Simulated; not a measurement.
# Fe2F2Br6, PBEsol: a self-consistent calculation at fixed positions

Program: an electronic-structure code (development build), plane waves with its own PAW datasets. The cell is a known structure type with other elements put in, at an estimated volume. It was generated, and needn't be a real material.

## Input

Lengths are in Å, energies in eV and positions fractional. Keys for the starting density, mixing and convergence are left out.

```yaml
crystal:
  lattice:
    - [3.07467236, 5.32548562, 0.0]
    - [-3.07467236, 5.32548562, 0.0]
    - [-3.07467236, 1.77515688, 5.99867466]
  atoms:
    - { symbol: Fe, position: [0.0, 0.0, 0.0] }
    - { symbol: Fe, position: [0.5, 0.0, 0.5] }
    - { symbol: F, position: [0.25, 0.5, 0.75] }
    - { symbol: F, position: [0.75, 0.5, 0.25] }
    - { symbol: Br, position: [0.5384, 0.2116, 0.75] }
    - { symbol: Br, position: [0.25, 0.7884, 0.75] }
    - { symbol: Br, position: [0.9616, 0.5, 0.75] }
    - { symbol: Br, position: [0.4616, 0.7884, 0.25] }
    - { symbol: Br, position: [0.75, 0.2116, 0.25] }
    - { symbol: Br, position: [0.0384, 0.5, 0.25] }
kpoints:
  mp_grid: { grid: [4, 4, 3], shift: [0.0, 0.0, 0.0] }
magnetization:
  spin_polarized: false
scf:
  occupations: { method: fermi_dirac }
  lower_state_search: "off"
hamiltonian:
  pseudopotentials: { kind: paw }
  xc: pbesol
basis:
  ecutwfc: 420
```

## Result

- Free energy: -26897.9588 eV per cell, -2689.7959 eV per atom (its zero depends on the PAW datasets)
- Energy extrapolated to zero smearing: -26897.7294 eV per cell
- Valence electrons: 88
- k-points at the start of the run: 17
- Spin: not polarised

Electrons near each atom are the smooth valence density's integral over a sphere (radii in Å: Fe 1.40, F 0.96, Br 1.40). The spheres may overlap, only waves up to 11 Å⁻¹ are summed, and the values aren't ionic charges.

| Atom | Electrons |
|---|---|
| Fe 1 | 15.20 |
| Fe 2 | 15.20 |
| F 3 | 7.02 |
| F 4 | 7.02 |
| Br 5 | 6.52 |
| Br 6 | 6.52 |
| Br 7 | 6.52 |
| Br 8 | 6.52 |
| Br 9 | 6.52 |
| Br 10 | 6.52 |

Long-wave Fourier components of the smooth valence density, as its integral over the cell times exp(-iG·r), in electrons:

| h k l | d, Å | Re | Im |
|---|---|---|---|
| 0 1 0 | 4.583 | 10.2 | 0.00 |
| 1 0 -1 | 4.583 | 10.2 | 0.00 |
| 1 1 1 | 4.583 | 10.2 | 0.00 |
| 0 1 2 | 3.437 | 38.9 | 0.00 |
| 1 0 1 | 3.437 | 38.9 | 0.00 |
| 1 1 -1 | 3.437 | 38.9 | 0.00 |
| 1 2 1 | 3.075 | 25.5 | 0.00 |
| 1 -1 -1 | 3.075 | 25.5 | 0.00 |
| 2 1 0 | 3.075 | 25.5 | 0.00 |
| 0 0 2 | 2.999 | -4.12 | 0.00 |
| 1 2 2 | 2.736 | -11.1 | 0.00 |
| 1 -1 0 | 2.736 | -11.1 | 0.00 |
| 1 -1 -2 | 2.736 | 11.1 | 0.00 |
| 2 1 1 | 2.736 | 11.1 | 0.00 |

This state isn't known to be the ground state.
